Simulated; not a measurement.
# Al4Re2La4, PBE: a self-consistent calculation at fixed positions

Program: an electronic-structure code (development build), plane waves with its own PAW datasets. The cell is a known structure type with other elements put in, at an estimated volume. It was generated, and needn't be a real material.

## Input

Lengths are in Å, energies in eV and positions fractional. Keys for the starting density, mixing and convergence are left out.

```yaml
crystal:
  lattice:
    - [4.014497, 0.0, 0.0]
    - [-2.007249, 3.476657, 0.0]
    - [0.0, 0.0, 16.166161]
  atoms:
    - { symbol: Al, position: [0.6667, 0.3333, 0.006] }
    - { symbol: Al, position: [0.3334, 0.6667, 0.506] }
    - { symbol: Al, position: [0.6667, 0.3333, 0.494] }
    - { symbol: Al, position: [0.3333, 0.6666, 0.994] }
    - { symbol: Re, position: [0.3333, 0.6667, 0.25] }
    - { symbol: Re, position: [0.6666, 0.3333, 0.75] }
    - { symbol: La, position: [0.0, 0.0, 0.11982] }
    - { symbol: La, position: [0.0, 0.0, 0.61982] }
    - { symbol: La, position: [0.0, 0.0, 0.38018] }
    - { symbol: La, position: [0.0, 0.0, 0.88018] }
kpoints:
  mp_grid: { grid: [5, 5, 2], shift: [0.0, 0.0, 0.5] }
magnetization:
  spin_polarized: false
scf:
  occupations: { method: fermi_dirac }
  lower_state_search: "off"
hamiltonian:
  pseudopotentials: { kind: paw }
  xc: pbe
basis:
  ecutwfc: 420
```

## Result

- Free energy: -48878.8463 eV per cell, -4887.8846 eV per atom (its zero depends on the PAW datasets)
- Energy extrapolated to zero smearing: -48878.6350 eV per cell
- Valence electrons: 86
- k-points at the start of the run: 25
- Spin: not polarised

Electrons near each atom are the smooth valence density's integral over a sphere (radii in Å: Al 1.40, Re 1.40, La 1.40). The spheres may overlap, only waves up to 11 Å⁻¹ are summed, and the values aren't ionic charges.

| Atom | Electrons |
|---|---|
| Al 1 | 2.75 |
| Al 2 | 2.75 |
| Al 3 | 2.75 |
| Al 4 | 2.75 |
| Re 5 | 13.32 |
| Re 6 | 13.32 |
| La 7 | 8.42 |
| La 8 | 8.42 |
| La 9 | 8.42 |
| La 10 | 8.42 |

Long-wave Fourier components of the smooth valence density, as its integral over the cell times exp(-iG·r), in electrons:

| h k l | d, Å | Re | Im |
|---|---|---|---|
| 0 0 2 | 8.083 | -15.2 | 0.00 |
| 0 0 4 | 4.042 | 2.25 | 0.00 |
| 0 1 0 | 3.477 | 8.87 | 0.00 |
| 1 -1 0 | 3.477 | 8.86 | 0.00 |
| 1 0 0 | 3.477 | 8.86 | 0.00 |
| 0 1 1 | 3.399 | 16.0 | 0.00 |
| 0 1 -1 | 3.399 | -16.0 | 0.00 |
| 1 -1 1 | 3.399 | 16.0 | 0.01 |
| 1 -1 -1 | 3.399 | -16.0 | -0.01 |
| 1 0 1 | 3.399 | -16.0 | -0.01 |
| 1 0 -1 | 3.399 | 16.0 | 0.00 |
| 0 1 2 | 3.194 | 8.49 | 0.00 |
| 0 1 -2 | 3.194 | 8.49 | 0.00 |
| 1 -1 2 | 3.194 | 8.50 | 0.00 |

This state isn't known to be the ground state.
